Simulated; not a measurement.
# Ti2F6, r2SCAN +U: a self-consistent calculation at fixed positions

Program: an electronic-structure code (development build), plane waves with its own PAW datasets. The cell is a known structure type with other elements put in, at an estimated volume. It was generated, and needn't be a real material.

## Input

Lengths are in Å, energies in eV and positions fractional. Keys for the starting density, mixing and convergence are left out.

```yaml
crystal:
  lattice:
    - [5.13509459, 0.0, 0.0]
    - [-2.5675478, 4.44712465, 0.0]
    - [-2.5675478, 1.48237488, 4.577753]
  atoms:
    - { symbol: Ti, position: [0.0, 0.0, 0.0] }
    - { symbol: Ti, position: [0.5, 0.5, 0.5] }
    - { symbol: F, position: [0.1305, 0.25, 0.25] }
    - { symbol: F, position: [0.75, 0.6305, 0.25] }
    - { symbol: F, position: [0.3695, 0.8695, 0.25] }
    - { symbol: F, position: [0.8695, 0.75, 0.75] }
    - { symbol: F, position: [0.25, 0.3695, 0.75] }
    - { symbol: F, position: [0.6305, 0.1305, 0.75] }
kpoints:
  mp_grid: { grid: [4, 4, 4], shift: [0.0, 0.0, 0.5] }
magnetization:
  spin_polarized: true
scf:
  occupations: { method: cold, width: 0.0534 }
hamiltonian:
  pseudopotentials: { kind: paw }
  xc: r2scan
  hubbard:
    projectors: all-electron-ortho-atomic
    sites: [{ species: Ti, l: d, u_eff: 2.79 }]
basis:
  ecutwfc: 500
```

## Result

- Free energy: -9876.2547 eV per cell, -1234.5318 eV per atom (its zero depends on the PAW datasets)
- Energy extrapolated to zero smearing: -9876.2547 eV per cell
- Valence electrons: 66
- k-points at the start of the run: 32 (the crystal's symmetry wasn't imposed)
- Spin: collinear
- Total spin moment of the cell: about 2.0 μB

Electrons near each atom are the smooth valence density's integral over a sphere (radii in Å: Ti 1.40, F 0.96). The spheres may overlap, only waves up to 11 Å⁻¹ are summed, and the values aren't ionic charges. The spin moments are the program's own, from other spheres that don't overlap.

| Atom | Electrons | Spin moment, μB |
|---|---|---|
| Ti 1 | 11.44 | 0.74 |
| Ti 2 | 11.44 | 0.74 |
| F 3 | 6.80 | 0.00 |
| F 4 | 6.80 | 0.00 |
| F 5 | 6.80 | 0.00 |
| F 6 | 6.80 | 0.00 |
| F 7 | 6.80 | 0.00 |
| F 8 | 6.80 | 0.00 |

Long-wave Fourier components of the smooth valence density, as its integral over the cell times exp(-iG·r), in electrons:

| h k l | d, Å | Re | Im |
|---|---|---|---|
| 0 1 0 | 4.231 | -0.04 | 0.00 |
| 1 0 0 | 4.231 | 0.04 | 0.00 |
| 0 1 1 | 3.733 | 21.9 | 0.00 |
| 1 -1 0 | 3.733 | 21.9 | 0.00 |
| 1 0 -1 | 3.733 | 21.9 | 0.00 |
| 0 1 -1 | 2.718 | 8.47 | 0.00 |
| 1 -1 -2 | 2.718 | 8.42 | 0.00 |
| 1 0 1 | 2.718 | 8.47 | 0.00 |
| 1 -2 -1 | 2.567 | -1.45 | 0.00 |
| 1 1 0 | 2.567 | -1.36 | 0.00 |
| 2 -1 -1 | 2.567 | -1.45 | 0.00 |
| 0 1 2 | 2.337 | 0.20 | 0.00 |
| 1 0 -2 | 2.337 | -0.20 | 0.00 |
| 0 0 2 | 2.289 | -16.1 | 0.00 |

This state isn't known to be the ground state.
